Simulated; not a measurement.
# K4O8, PBE: a self-consistent calculation at fixed positions

Program: an electronic-structure code (development build), plane waves with its own PAW datasets. The cell is disordered. It was generated, and needn't be a real material.

## Input

Lengths are in Å, energies in eV and positions fractional. Keys for the starting density, mixing and convergence are left out.

```yaml
crystal:
  lattice:
    - [5.310243, 0.527644, 0.851652]
    - [-0.334181, 5.586462, 0.015251]
    - [0.580292, 0.338362, 7.092735]
  atoms:
    - { symbol: K, position: [0.473926, 0.302172, 0.925759] }
    - { symbol: K, position: [0.85917, 0.028732, 0.521159] }
    - { symbol: K, position: [0.39466, 0.443436, 0.428176] }
    - { symbol: K, position: [0.097722, 0.815855, 0.913061] }
    - { symbol: O, position: [0.56374, 0.875374, 0.310746] }
    - { symbol: O, position: [0.298635, 0.819146, 0.215528] }
    - { symbol: O, position: [0.863135, 0.687563, 0.276629] }
    - { symbol: O, position: [0.941147, 0.269665, 0.979252] }
    - { symbol: O, position: [0.703807, 0.58543, 0.106392] }
    - { symbol: O, position: [0.810907, 0.52046, 0.56018] }
    - { symbol: O, position: [0.115779, 0.237632, 0.737599] }
    - { symbol: O, position: [0.601219, 0.880191, 0.056008] }
kpoints:
  mp_grid: { grid: [4, 3, 3], shift: [0.0, 0.0, 0.5] }
magnetization:
  spin_polarized: false
scf:
  occupations: { method: fermi_dirac }
  lower_state_search: "off"
hamiltonian:
  pseudopotentials: { kind: paw }
  xc: pbe
basis:
  ecutwfc: 420
```

## Result

- Free energy: -10669.4213 eV per cell, -889.1184 eV per atom (its zero depends on the PAW datasets)
- Energy extrapolated to zero smearing: -10669.2793 eV per cell
- Valence electrons: 84
- k-points at the start of the run: 19
- Spin: not polarised

Electrons near each atom are the smooth valence density's integral over a sphere (radii in Å: K 1.40, O 0.95). The spheres may overlap, only waves up to 11 Å⁻¹ are summed, and the values aren't ionic charges.

| Atom | Electrons |
|---|---|
| K 1 | 7.88 |
| K 2 | 7.87 |
| K 3 | 7.89 |
| K 4 | 7.89 |
| O 5 | 5.35 |
| O 6 | 5.35 |
| O 7 | 5.27 |
| O 8 | 5.32 |
| O 9 | 5.33 |
| O 10 | 5.31 |
| O 11 | 5.39 |
| O 12 | 5.34 |

Long-wave Fourier components of the smooth valence density, as the integral over the cell of the density times exp(-iG·r), in electrons:

| h k l | d, Å | Re | Im |
|---|---|---|---|
| 0 0 1 | 6.909 | 6.62 | -8.07 |
| 0 1 0 | 5.588 | -1.67 | 5.95 |
| 1 0 0 | 5.242 | 0.24 | 8.78 |
| 1 0 1 | 4.763 | 4.41 | 9.32 |
| 0 1 1 | 4.426 | 23.4 | 1.76 |
| 0 1 -1 | 4.269 | -16.5 | 1.44 |
| 1 1 0 | 3.880 | -1.75 | -3.91 |
| 1 -1 0 | 3.769 | 8.52 | -0.25 |
| 1 0 -1 | 3.763 | -7.85 | -15.6 |
| 1 1 1 | 3.722 | -3.29 | 0.65 |
| 1 -1 1 | 3.535 | -4.33 | -3.16 |
| 0 0 2 | 3.454 | 11.1 | 4.97 |
| 1 0 2 | 3.268 | 10.9 | 7.30 |
| 1 1 -1 | 3.123 | 2.01 | -10.1 |

This state isn't known to be the ground state.
